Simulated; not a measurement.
# Na2Eu2As2S8, PBE: a self-consistent calculation at fixed positions

Program: an electronic-structure code (development build), plane waves with its own PAW datasets. The cell is a slab in vacuum. It was generated, and needn't be a real material.

## Input

Lengths are in Å, energies in eV and positions fractional. Keys for the starting density, mixing and convergence are left out.

```yaml
crystal:
  lattice:
    - [5.888247, 0.0, 0.0]
    - [-0.050953, 9.761462, 0.0]
    - [0.0, 0.0, 22.009686]
  atoms:
    - { symbol: Na, position: [0.166268, 0.762682, 0.55200683] }
    - { symbol: Na, position: [0.664744, 0.256583, 0.46111505] }
    - { symbol: Eu, position: [0.684065, 0.51085, 0.60804065] }
    - { symbol: Eu, position: [0.691563, 0.003156, 0.61380639] }
    - { symbol: As, position: [0.09365, 0.25163, 0.54128319] }
    - { symbol: As, position: [0.694447, 0.743391, 0.44367698] }
    - { symbol: S, position: [0.995818, 0.41372, 0.5028805] }
    - { symbol: S, position: [0.617433, 0.588016, 0.38671741] }
    - { symbol: S, position: [0.007758, 0.075038, 0.50798002] }
    - { symbol: S, position: [0.549331, 0.915143, 0.40936973] }
    - { symbol: S, position: [0.437731, 0.261167, 0.56069698] }
    - { symbol: S, position: [0.592551, 0.744278, 0.52922711] }
    - { symbol: S, position: [0.037165, 0.743238, 0.43641659] }
    - { symbol: S, position: [0.27482, 0.235277, 0.38619361] }
kpoints:
  mp_grid: { grid: [3, 2, 1], shift: [0.0, 0.5, 0.0] }
magnetization:
  spin_polarized: false
scf:
  occupations: { method: fermi_dirac }
  lower_state_search: "off"
hamiltonian:
  pseudopotentials: { kind: paw }
  xc: pbe
efield:
  axis: 3
  dipole_correction: true
basis:
  ecutwfc: 420
```

## Result

- Free energy: -37417.4905 eV per cell, -2672.6779 eV per atom (its zero depends on the PAW datasets)
- Energy extrapolated to zero smearing: -37416.3250 eV per cell
- Valence electrons: 130
- k-points at the start of the run: 3
- Spin: not polarised

Electrons near each atom are the smooth valence density's integral over a sphere (radii in Å: Na 1.40, Eu 1.40, As 1.40, S 1.32). The spheres may overlap, only waves up to 11 Å⁻¹ are summed, and the values aren't ionic charges.

| Atom | Electrons |
|---|---|
| Na 1 | 8.30 |
| Na 2 | 8.34 |
| Eu 3 | 14.68 |
| Eu 4 | 14.66 |
| As 5 | 15.36 |
| As 6 | 15.53 |
| S 7 | 5.72 |
| S 8 | 5.34 |
| S 9 | 5.60 |
| S 10 | 5.36 |
| S 11 | 5.51 |
| S 12 | 5.66 |
| S 13 | 5.43 |
| S 14 | 4.86 |

Long-wave Fourier components of the smooth valence density, as its integral over the cell times exp(-iG·r), in electrons:

| h k l | d, Å | Re | Im |
|---|---|---|---|
| 0 0 1 | 22.010 | -113 | 11.0 |
| 0 0 2 | 11.005 | 72.2 | -16.6 |
| 0 1 0 | 9.761 | -0.39 | 1.14 |
| 0 1 1 | 8.923 | 6.82 | 0.77 |
| 0 1 -1 | 8.923 | -5.91 | -1.49 |
| 0 0 3 | 7.337 | -25.2 | 14.7 |
| 0 1 2 | 7.303 | -12.5 | -2.78 |
| 0 1 -2 | 7.303 | 11.4 | -0.73 |
| 1 0 0 | 5.888 | -7.21 | 30.3 |
| 0 1 3 | 5.865 | 16.2 | 4.23 |
| 0 1 -3 | 5.865 | -15.2 | 5.09 |
| 1 0 1 | 5.688 | -3.74 | -22.8 |
| 1 0 -1 | 5.688 | 10.0 | -25.3 |
| 0 0 4 | 5.502 | -9.78 | -7.42 |

This state isn't known to be the ground state.
